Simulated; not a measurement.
# MnGeIr, PBE: a self-consistent calculation at fixed positions

Program: an electronic-structure code (development build), plane waves with its own PAW datasets. The cell is a known structure type with other elements put in, then strained and with its atoms displaced. It was generated, and needn't be a real material.

## Input

Lengths are in Å, energies in eV and positions fractional. Keys for the starting density, mixing and convergence are left out.

```yaml
crystal:
  lattice:
    - [0.004424, 2.882562, 2.927426]
    - [2.810998, 0.043702, 2.888148]
    - [2.80228, 2.834565, 0.052421]
  atoms:
    - { symbol: Mn, position: [0.019067, 0.004562, 0.981732] }
    - { symbol: Ge, position: [0.226501, 0.250522, 0.23666] }
    - { symbol: Ir, position: [0.509973, 0.462699, 0.533203] }
kpoints:
  mp_grid: { grid: [5, 6, 6], shift: [0.0, 0.0, 0.5] }
magnetization:
  spin_polarized: false
scf:
  occupations: { method: fermi_dirac }
  lower_state_search: "off"
hamiltonian:
  pseudopotentials: { kind: paw }
  xc: pbe
basis:
  ecutwfc: 420
```

## Result

- Free energy: -20127.9393 eV per cell, -6709.3131 eV per atom (its zero depends on the PAW datasets)
- Energy extrapolated to zero smearing: -20127.8415 eV per cell
- Valence electrons: 46
- k-points at the start of the run: 90
- Spin: not polarised

Electrons near each atom are the smooth valence density's integral over a sphere (radii in Å: Mn 1.40, Ge 1.40, Ir 1.40). The spheres may overlap, only waves up to 11 Å⁻¹ are summed, and the values aren't ionic charges.

| Atom | Electrons |
|---|---|
| Mn 1 | 14.68 |
| Ge 2 | 13.80 |
| Ir 3 | 16.16 |

Long-wave Fourier components of the smooth valence density, as its integral over the cell times exp(-iG·r), in electrons:

| h k l | d, Å | Re | Im |
|---|---|---|---|
| 1 1 1 | 3.317 | -2.19 | 9.95 |
| 1 0 0 | 3.311 | 1.59 | -10.7 |
| 0 1 0 | 3.252 | 0.45 | -12.9 |
| 0 0 1 | 3.238 | 1.21 | -6.51 |
| 1 1 0 | 2.880 | 10.0 | -1.25 |
| 1 0 1 | 2.836 | 9.93 | -4.76 |
| 0 1 1 | 2.804 | 9.88 | 0.34 |
| 2 1 1 | 2.054 | 20.5 | 0.97 |
| 1 2 1 | 2.014 | 20.3 | 2.29 |
| 1 0 -1 | 2.005 | 20.2 | -0.45 |
| 1 -1 0 | 1.996 | 20.1 | -1.24 |
| 1 1 2 | 1.992 | 19.7 | 1.47 |
| 0 1 -1 | 1.989 | 19.7 | 0.70 |
| 2 2 1 | 1.748 | 4.43 | -7.69 |

This state isn't known to be the ground state.
